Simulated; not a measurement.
# S4Sb2Tl2, PBE: a self-consistent calculation at fixed positions

Program: an electronic-structure code (development build), plane waves with its own PAW datasets. The cell is a known structure type with other elements put in, at an estimated volume. It was generated, and needn't be a real material.

## Input

Lengths are in Å, energies in eV and positions fractional. Keys for the starting density, mixing and convergence are left out.

```yaml
crystal:
  lattice:
    - [4.079564, 0.0, 0.0]
    - [0.0, 4.391875, 0.0]
    - [0.0, 0.0, 11.711667]
  atoms:
    - { symbol: S, position: [0.0, 0.5, 0.272] }
    - { symbol: S, position: [0.5, 0.5, 0.772] }
    - { symbol: S, position: [0.0, 0.5, 0.728] }
    - { symbol: S, position: [0.5, 0.5, 0.228] }
    - { symbol: Sb, position: [0.0, 0.0, 0.0] }
    - { symbol: Sb, position: [0.5, 0.0, 0.5] }
    - { symbol: Tl, position: [0.5, 0.5, 0.0] }
    - { symbol: Tl, position: [0.0, 0.5, 0.5] }
kpoints:
  mp_grid: { grid: [5, 4, 2], shift: [0.5, 0.5, 0.5] }
magnetization:
  spin_polarized: false
scf:
  occupations: { method: fermi_dirac }
  lower_state_search: "off"
hamiltonian:
  pseudopotentials: { kind: paw }
  xc: pbe
basis:
  ecutwfc: 420
```

## Result

- Free energy: -39461.2604 eV per cell, -4932.6576 eV per atom (its zero depends on the PAW datasets)
- Energy extrapolated to zero smearing: -39461.1484 eV per cell
- Valence electrons: 80
- k-points at the start of the run: 6
- Spin: not polarised

Electrons near each atom are the smooth valence density's integral over a sphere (radii in Å: S 1.32, Sb 1.40, Tl 1.40). The spheres may overlap, only waves up to 11 Å⁻¹ are summed, and the values aren't ionic charges.

| Atom | Electrons |
|---|---|
| S 1 | 5.50 |
| S 2 | 5.50 |
| S 3 | 5.50 |
| S 4 | 5.50 |
| Sb 5 | 12.99 |
| Sb 6 | 12.99 |
| Tl 7 | 11.35 |
| Tl 8 | 11.35 |

Long-wave Fourier components of the smooth valence density, as its integral over the cell times exp(-iG·r), in electrons:

| h k l | d, Å | Re | Im |
|---|---|---|---|
| 0 0 2 | 5.856 | 28.3 | 0.00 |
| 0 1 0 | 4.392 | -12.1 | 0.00 |
| 1 0 1 | 3.853 | 1.91 | 0.00 |
| 1 0 -1 | 3.853 | 1.91 | 0.00 |
| 0 1 2 | 3.514 | 16.1 | 0.00 |
| 0 1 -2 | 3.514 | 16.1 | 0.00 |
| 0 0 4 | 2.928 | 39.1 | 0.00 |
| 1 1 1 | 2.896 | 31.7 | 0.00 |
| 1 1 -1 | 2.896 | 31.7 | 0.00 |
| 1 -1 1 | 2.896 | 31.7 | 0.00 |
| 1 -1 -1 | 2.896 | 31.7 | 0.00 |
| 1 0 3 | 2.821 | 7.72 | 0.00 |
| 1 0 -3 | 2.821 | 7.72 | 0.00 |
| 0 1 4 | 2.436 | -1.35 | 0.00 |

This state isn't known to be the ground state.
